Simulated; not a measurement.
# K3GaF6, a composed functional: a self-consistent calculation at fixed positions

Program: an electronic-structure code (development build), plane waves with its own PAW datasets. The cell is strained, with displaced atoms. It was generated, and needn't be a real material.

## Input

Lengths are in Å, energies in eV and positions fractional. Keys for the starting density, mixing and convergence are left out.

```yaml
crystal:
  lattice:
    - [-0.003931, 4.3963, 4.331423]
    - [4.457451, -0.015871, 4.343363]
    - [4.39707, 4.347859, 0.04451]
  atoms:
    - { symbol: K, position: [0.230849, 0.262305, 0.247503] }
    - { symbol: K, position: [0.756321, 0.739268, 0.73846] }
    - { symbol: K, position: [0.003367, 0.011134, 0.986342] }
    - { symbol: Ga, position: [0.483894, 0.503315, 0.493879] }
    - { symbol: F, position: [0.706202, 0.291792, 0.288412] }
    - { symbol: F, position: [0.280271, 0.697411, 0.311269] }
    - { symbol: F, position: [0.285005, 0.733251, 0.697031] }
    - { symbol: F, position: [0.702911, 0.311871, 0.694064] }
    - { symbol: F, position: [0.29834, 0.268075, 0.722519] }
    - { symbol: F, position: [0.709595, 0.721607, 0.290198] }
kpoints:
  mp_grid: { grid: [4, 4, 4], shift: [0.5, 0.0, 0.5] }
magnetization:
  spin_polarized: false
scf:
  occupations: { method: fermi_dirac, width: 0.1308 }
  lower_state_search: "off"
hamiltonian:
  pseudopotentials: { kind: paw }
  xc: { exchange: slater, correlation: pbe }
basis:
  ecutwfc: 420
```

## Result

- Free energy: -12816.9117 eV per cell, -1281.6912 eV per atom (its zero depends on the PAW datasets)
- Energy extrapolated to zero smearing: -12816.9117 eV per cell
- Valence electrons: 82
- k-points at the start of the run: 32
- Spin: not polarised

Electrons near each atom are the smooth valence density's integral over a sphere (radii in Å: K 1.40, Ga 1.40, F 0.96). The spheres may overlap, only waves up to 11 Å⁻¹ are summed, and the values aren't ionic charges.

| Atom | Electrons |
|---|---|
| K 1 | 7.78 |
| K 2 | 7.78 |
| K 3 | 7.92 |
| Ga 4 | 14.29 |
| F 5 | 6.69 |
| F 6 | 6.76 |
| F 7 | 6.67 |
| F 8 | 6.69 |
| F 9 | 6.71 |
| F 10 | 6.67 |

Long-wave Fourier components of the smooth valence density, as its integral over the cell times exp(-iG·r), in electrons:

| h k l | d, Å | Re | Im |
|---|---|---|---|
| 0 1 0 | 5.084 | -13.8 | 0.01 |
| 1 0 0 | 5.066 | -12.7 | -1.31 |
| 1 1 1 | 5.061 | -12.4 | -1.14 |
| 0 0 1 | 4.992 | -15.5 | 0.20 |
| 0 1 1 | 4.429 | 18.1 | -0.54 |
| 1 0 1 | 4.380 | 18.9 | 0.50 |
| 1 1 0 | 4.315 | 17.6 | -0.66 |
| 1 -1 0 | 3.137 | 16.3 | -0.66 |
| 1 2 1 | 3.111 | 14.9 | 1.89 |
| 1 1 2 | 3.091 | 16.7 | 2.00 |
| 2 1 1 | 3.086 | 15.7 | 3.30 |
| 1 0 -1 | 3.071 | 16.0 | 0.77 |
| 0 1 -1 | 3.062 | 16.6 | -3.87 |
| 0 2 1 | 2.680 | -0.48 | -0.63 |

This state isn't known to be the ground state.
